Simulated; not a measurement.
# AlSi7C8, PBE: a self-consistent calculation at fixed positions

Program: an electronic-structure code (development build), plane waves with its own PAW datasets. The cell is a crystal's, with a point defect. It was generated, and needn't be a real material.

## Input

Lengths are in Å, energies in eV and positions fractional. Keys for the starting density, mixing and convergence are left out.

```yaml
crystal:
  lattice:
    - [0.0, 4.39971953, 4.39971953]
    - [4.39971953, 0.0, 4.39971953]
    - [4.39971953, 4.39971953, 0.0]
  atoms:
    - { symbol: Al, position: [0.0, 0.0, 0.0] }
    - { symbol: Si, position: [0.0, 0.0, 0.5] }
    - { symbol: Si, position: [0.0, 0.5, 0.0] }
    - { symbol: Si, position: [0.0, 0.5, 0.5] }
    - { symbol: Si, position: [0.5, 0.0, 0.0] }
    - { symbol: Si, position: [0.5, 0.0, 0.5] }
    - { symbol: Si, position: [0.5, 0.5, 0.0] }
    - { symbol: Si, position: [0.5, 0.5, 0.5] }
    - { symbol: C, position: [0.126604642, 0.126604642, 0.126604642], spin: 0.25 }
    - { symbol: C, position: [0.126604642, 0.126604642, 0.620186073], spin: 0.25 }
    - { symbol: C, position: [0.126604642, 0.620186073, 0.126604642], spin: 0.25 }
    - { symbol: C, position: [0.125, 0.625, 0.625] }
    - { symbol: C, position: [0.620186073, 0.126604642, 0.126604642], spin: 0.25 }
    - { symbol: C, position: [0.625, 0.125, 0.625] }
    - { symbol: C, position: [0.625, 0.625, 0.125] }
    - { symbol: C, position: [0.625, 0.625, 0.625] }
kpoints:
  mp_grid: { grid: [4, 4, 4], shift: [0.0, 0.0, 0.0] }
magnetization:
  spin_polarized: true
scf:
  occupations: { method: fermi_dirac }
hamiltonian:
  pseudopotentials: { kind: paw }
  xc: pbe
basis:
  ecutwfc: 420
```

## Result

- Free energy: -6997.1863 eV per cell, -437.3241 eV per atom (its zero depends on the PAW datasets)
- Energy extrapolated to zero smearing: -6997.1320 eV per cell
- Valence electrons: 63
- k-points at the start of the run: 8
- Spin: collinear, with every site's spin moment under 0.01 μB

Electrons near each atom are the smooth valence density's integral over a sphere (radii in Å: Al 1.40, Si 1.40, C 1.06). The spheres may overlap, only waves up to 11 Å⁻¹ are summed, and the values aren't ionic charges.

| Atom | Electrons |
|---|---|
| Al 1 | 3.31 |
| Si 2 | 4.42 |
| Si 3 | 4.42 |
| Si 4 | 4.42 |
| Si 5 | 4.42 |
| Si 6 | 4.42 |
| Si 7 | 4.42 |
| Si 8 | 4.40 |
| C 9 | 4.17 |
| C 10 | 4.17 |
| C 11 | 4.17 |
| C 12 | 4.19 |
| C 13 | 4.17 |
| C 14 | 4.19 |
| C 15 | 4.19 |
| C 16 | 4.19 |

Long-wave Fourier components of the smooth valence density, as its integral over the cell times exp(-iG·r), in electrons:

| h k l | d, Å | Re | Im |
|---|---|---|---|
| 0 1 0 | 5.080 | -0.89 | -0.19 |
| 1 0 0 | 5.080 | -0.89 | -0.19 |
| 1 1 1 | 5.080 | -0.89 | 0.19 |
| 0 0 1 | 5.080 | -0.89 | -0.19 |
| 0 1 1 | 4.400 | -0.99 | 0.00 |
| 1 0 1 | 4.400 | -0.99 | 0.00 |
| 1 1 0 | 4.400 | -0.99 | 0.00 |
| 1 2 1 | 3.111 | -0.48 | 0.00 |
| 1 -1 0 | 3.111 | -0.48 | 0.00 |
| 2 1 1 | 3.111 | -0.48 | 0.00 |
| 0 1 -1 | 3.111 | -0.48 | 0.00 |
| 1 0 -1 | 3.111 | -0.48 | 0.00 |
| 1 1 2 | 3.111 | -0.48 | 0.00 |
| 1 2 2 | 2.653 | -0.43 | -0.05 |

This state isn't known to be the ground state.
